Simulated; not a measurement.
# MnHgCl6Cs2, r2SCAN: a self-consistent calculation at fixed positions

Program: an electronic-structure code (development build), plane waves with its own PAW datasets. The cell is a known structure type with other elements put in, at an estimated volume. It was generated, and needn't be a real material.

## Input

Lengths are in Å, energies in eV and positions fractional. Keys for the starting density, mixing and convergence are left out.

```yaml
crystal:
  lattice:
    - [0.0, 7.34893152, 0.0]
    - [7.34893152, 0.0, 0.0]
    - [3.67446576, 3.67446576, -5.37622924]
  atoms:
    - { symbol: Mn, position: [0.0, 0.0, 0.0] }
    - { symbol: Hg, position: [0.5, 0.5, 0.0] }
    - { symbol: Cl, position: [0.288, 0.288, 0.424] }
    - { symbol: Cl, position: [0.712, 0.712, 0.576] }
    - { symbol: Cs, position: [0.75, 0.25, 0.5] }
    - { symbol: Cs, position: [0.25, 0.75, 0.5] }
    - { symbol: Cl, position: [0.218, 0.218, 0.0] }
    - { symbol: Cl, position: [0.218, 0.782, 0.0] }
    - { symbol: Cl, position: [0.782, 0.782, 0.0] }
    - { symbol: Cl, position: [0.782, 0.218, 0.0] }
kpoints:
  mp_grid: { grid: [3, 3, 4], shift: [0.5, 0.5, 0.5] }
magnetization:
  spin_polarized: false
scf:
  occupations: { method: fermi_dirac, width: 0.04 }
  lower_state_search: "off"
hamiltonian:
  pseudopotentials: { kind: paw }
  xc: r2scan
basis:
  ecutwfc: 500
```

## Result

- Free energy: -35617.2296 eV per cell, -3561.7230 eV per atom (its zero depends on the PAW datasets)
- Energy extrapolated to zero smearing: -35617.2018 eV per cell
- Valence electrons: 95
- k-points at the start of the run: 12
- Spin: not polarised

Electrons near each atom are the smooth valence density's integral over a sphere (radii in Å: Mn 1.40, Hg 1.40, Cl 1.28, Cs 1.40). The spheres may overlap, only waves up to 11 Å⁻¹ are summed, and the values aren't ionic charges.

| Atom | Electrons |
|---|---|
| Mn 1 | 14.49 |
| Hg 2 | 18.67 |
| Cl 3 | 6.28 |
| Cl 4 | 6.28 |
| Cs 5 | 6.67 |
| Cs 6 | 6.67 |
| Cl 7 | 6.28 |
| Cl 8 | 6.27 |
| Cl 9 | 6.28 |
| Cl 10 | 6.27 |

Long-wave Fourier components of the smooth valence density, as its integral over the cell times exp(-iG·r), in electrons:

| h k l | d, Å | Re | Im |
|---|---|---|---|
| 0 1 0 | 6.067 | -2.09 | 0.00 |
| 0 1 1 | 6.067 | -2.09 | 0.00 |
| 1 0 0 | 6.067 | -2.09 | 0.00 |
| 1 0 1 | 6.067 | -2.09 | 0.00 |
| 0 0 1 | 5.376 | 30.6 | 0.00 |
| 1 1 1 | 5.197 | 29.7 | 0.00 |
| 1 -1 0 | 5.197 | 29.8 | 0.00 |
| 1 1 0 | 3.736 | 27.2 | 0.00 |
| 1 1 2 | 3.736 | 27.2 | 0.00 |
| 1 -1 1 | 3.736 | 27.2 | 0.00 |
| 1 -1 -1 | 3.736 | 27.2 | 0.00 |
| 0 2 1 | 3.675 | 26.5 | 0.00 |
| 2 0 1 | 3.675 | 26.5 | 0.00 |
| 0 1 2 | 3.221 | 5.84 | 0.00 |

This state isn't known to be the ground state.
